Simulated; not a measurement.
# SeCu, PBE: a self-consistent calculation at fixed positions

Program: an electronic-structure code (development build), plane waves with its own PAW datasets. The cell is a known structure type with other elements put in, then strained and with its atoms displaced. It was generated, and needn't be a real material.

## Input

Lengths are in Å, energies in eV and positions fractional. Keys for the starting density, mixing and convergence are left out.

```yaml
crystal:
  lattice:
    - [0.001231, 2.649973, 2.650846]
    - [2.652909, 0.0007, 2.651377]
    - [2.651913, 2.649508, 0.001696]
  atoms:
    - { symbol: Se, position: [0.244873, 0.245662, 0.256473] }
    - { symbol: Cu, position: [0.002035, 0.002975, 0.00262] }
kpoints:
  mp_grid: { grid: [6, 6, 6], shift: [0.5, 0.0, 0.5] }
magnetization:
  spin_polarized: false
scf:
  occupations: { method: methfessel_paxton, width: 0.2843 }
  lower_state_search: "off"
hamiltonian:
  pseudopotentials: { kind: paw }
  xc: pbe
basis:
  ecutwfc: 420
```

## Result

- Free energy: -12094.3910 eV per cell, -6047.1955 eV per atom (its zero depends on the PAW datasets)
- Energy extrapolated to zero smearing: -12094.3899 eV per cell
- Valence electrons: 35
- k-points at the start of the run: 108
- Spin: not polarised

Electrons near each atom are the smooth valence density's integral over a sphere (radii in Å: Se 1.40, Cu 1.40). The spheres may overlap, only waves up to 11 Å⁻¹ are summed, and the values aren't ionic charges.

| Atom | Electrons |
|---|---|
| Se 1 | 15.27 |
| Cu 2 | 18.99 |

Long-wave Fourier components of the smooth valence density, as the integral over the cell of the density times exp(-iG·r), in electrons:

| h k l | d, Å | Re | Im |
|---|---|---|---|
| 1 1 1 | 3.062 | 14.4 | 10.3 |
| 0 1 0 | 3.061 | 14.9 | -11.3 |
| 1 0 0 | 3.060 | 15.0 | -11.2 |
| 0 0 1 | 3.059 | 14.2 | -11.2 |
| 0 1 1 | 2.652 | 3.68 | -0.35 |
| 1 1 0 | 2.650 | 3.70 | -1.03 |
| 1 0 1 | 2.649 | 3.69 | -0.32 |
| 1 2 1 | 1.875 | 18.0 | -0.38 |
| 1 1 2 | 1.874 | 18.0 | -0.85 |
| 1 -1 0 | 1.874 | 18.0 | 0.10 |
| 2 1 1 | 1.874 | 18.0 | -0.28 |
| 1 0 -1 | 1.874 | 18.0 | 0.57 |
| 0 1 -1 | 1.873 | 18.0 | 0.47 |
| 1 2 2 | 1.599 | 9.20 | -6.83 |

This state isn't known to be the ground state.
